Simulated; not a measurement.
# Re3K, r2SCAN: a self-consistent calculation at fixed positions

Program: an electronic-structure code (development build), plane waves with its own PAW datasets. The cell is a crystal's, with a point defect. It was generated, and needn't be a real material.

## Input

Lengths are in Å, energies in eV and positions fractional. Keys for the starting density, mixing and convergence are left out.

```yaml
crystal:
  lattice:
    - [4.337026, 0.006734, 0.007801]
    - [0.006734, 4.338902, -0.01264]
    - [0.007801, -0.01264, 4.384299]
  atoms:
    - { symbol: Re, position: [0.006649, 0.502794, 0.501624] }
    - { symbol: Re, position: [0.515614, 0.0028, 0.488852] }
    - { symbol: K, position: [0.510454, 0.502636, 0.991136] }
    - { symbol: Re, position: [0.986259, 0.987907, 0.992825] }
kpoints:
  mp_grid: { grid: [4, 4, 4], shift: [0.0, 0.0, 0.5] }
magnetization:
  spin_polarized: false
scf:
  occupations: { method: cold, width: 0.0586 }
  lower_state_search: "off"
hamiltonian:
  pseudopotentials: { kind: paw }
  xc: r2scan
basis:
  ecutwfc: 500
```

## Result

- Free energy: -34174.6506 eV per cell, -8543.6627 eV per atom (its zero depends on the PAW datasets)
- Energy extrapolated to zero smearing: -34174.6497 eV per cell
- Valence electrons: 54
- k-points at the start of the run: 32
- Spin: not polarised

Electrons near each atom are the smooth valence density's integral over a sphere (radii in Å: Re 1.40, K 1.40). The spheres may overlap, only waves up to 11 Å⁻¹ are summed, and the values aren't ionic charges.

| Atom | Electrons |
|---|---|
| Re 1 | 13.20 |
| Re 2 | 13.20 |
| K 3 | 8.20 |
| Re 4 | 13.20 |

Long-wave Fourier components of the smooth valence density, as its integral over the cell times exp(-iG·r), in electrons:

| h k l | d, Å | Re | Im |
|---|---|---|---|
| 0 0 1 | 4.384 | -4.44 | 0.21 |
| 0 1 0 | 4.339 | 4.38 | 0.95 |
| 1 0 0 | 4.337 | 4.42 | 2.02 |
| 0 1 -1 | 3.093 | 3.25 | 1.31 |
| 1 0 1 | 3.089 | 3.13 | 1.34 |
| 1 0 -1 | 3.078 | 3.10 | -0.20 |
| 0 1 1 | 3.075 | 3.13 | 0.13 |
| 1 1 0 | 3.072 | -3.25 | 2.45 |
| 1 -1 0 | 3.063 | -3.14 | 0.73 |
| 1 -1 1 | 2.518 | 23.9 | 0.10 |
| 1 1 -1 | 2.518 | 23.6 | -1.32 |
| 1 1 1 | 2.514 | 23.6 | 0.50 |
| 1 -1 -1 | 2.503 | 23.6 | -1.72 |
| 0 0 2 | 2.192 | 19.3 | 1.50 |

This state isn't known to be the ground state.
